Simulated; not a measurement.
# Si2SrPd2, a composed functional: a self-consistent calculation at fixed positions

Program: an electronic-structure code (development build), plane waves with its own PAW datasets. The cell is strained, with displaced atoms. It was generated, and needn't be a real material.

## Input

Lengths are in Å, energies in eV and positions fractional. Keys for the starting density, mixing and convergence are left out.

```yaml
crystal:
  lattice:
    - [-0.005058, 4.332219, 0.016178]
    - [4.291111, -0.005058, 9.4e-05]
    - [2.142919, 2.145045, -5.002071]
  atoms:
    - { symbol: Si, position: [0.373893, 0.418456, 0.235661] }
    - { symbol: Si, position: [0.652784, 0.634119, 0.739328] }
    - { symbol: Sr, position: [0.01019, 0.999309, 0.994166] }
    - { symbol: Pd, position: [0.781273, 0.291263, 0.491219] }
    - { symbol: Pd, position: [0.273093, 0.744014, 0.492531] }
kpoints:
  mp_grid: { grid: [3, 3, 2], shift: [0, 0, 0] }
magnetization:
  spin_polarized: false
scf:
  occupations: { method: cold, width: 0.125 }
hamiltonian:
  pseudopotentials: { kind: paw }
  xc: { preset: r2scan0, exx: 0.18 }
basis:
  ecutwfc: 500
```

## Result

The hybrid ran on the mesh above. Its free energy and density were then corrected to a 5×5×4 mesh, by adding the change that an r2SCAN run showed between the two meshes.

- Free energy: -18806.3588 eV per cell, -3761.2718 eV per atom (its zero depends on the PAW datasets)
- Valence electrons: 54
- k-points at the start of the run: 10
- Spin: not polarised

Electrons near each atom are the smooth valence density's integral over a sphere (radii in Å: Si 1.40, Sr 1.40, Pd 1.40). The spheres may overlap, only waves up to 11 Å⁻¹ are summed, and the values aren't ionic charges.

| Atom | Electrons |
|---|---|
| Si 1 | 3.51 |
| Si 2 | 3.51 |
| Sr 3 | 8.08 |
| Pd 4 | 17.54 |
| Pd 5 | 17.53 |

Long-wave Fourier components of the smooth valence density, as its integral over the cell times exp(-iG·r), in electrons:

| h k l | d, Å | Re | Im |
|---|---|---|---|
| 0 0 1 | 5.010 | -23.3 | -1.29 |
| 1 0 0 | 3.987 | 4.37 | -0.30 |
| 1 0 1 | 3.966 | 2.52 | -0.07 |
| 0 1 0 | 3.945 | -0.97 | 0.98 |
| 0 1 1 | 3.945 | 7.68 | 0.23 |
| 1 -1 0 | 3.052 | -16.6 | 1.29 |
| 1 1 1 | 3.045 | -15.9 | 4.86 |
| 1 0 -1 | 2.655 | 4.28 | -0.41 |
| 0 1 -1 | 2.636 | 7.76 | -0.82 |
| 1 0 2 | 2.636 | 5.04 | 0.07 |
| 0 1 2 | 2.636 | 1.91 | 0.32 |
| 1 -1 -1 | 2.613 | 23.9 | -2.70 |
| 1 1 0 | 2.608 | 23.3 | -5.89 |
| 1 -1 1 | 2.601 | 24.4 | -0.27 |

This state isn't known to be the ground state.
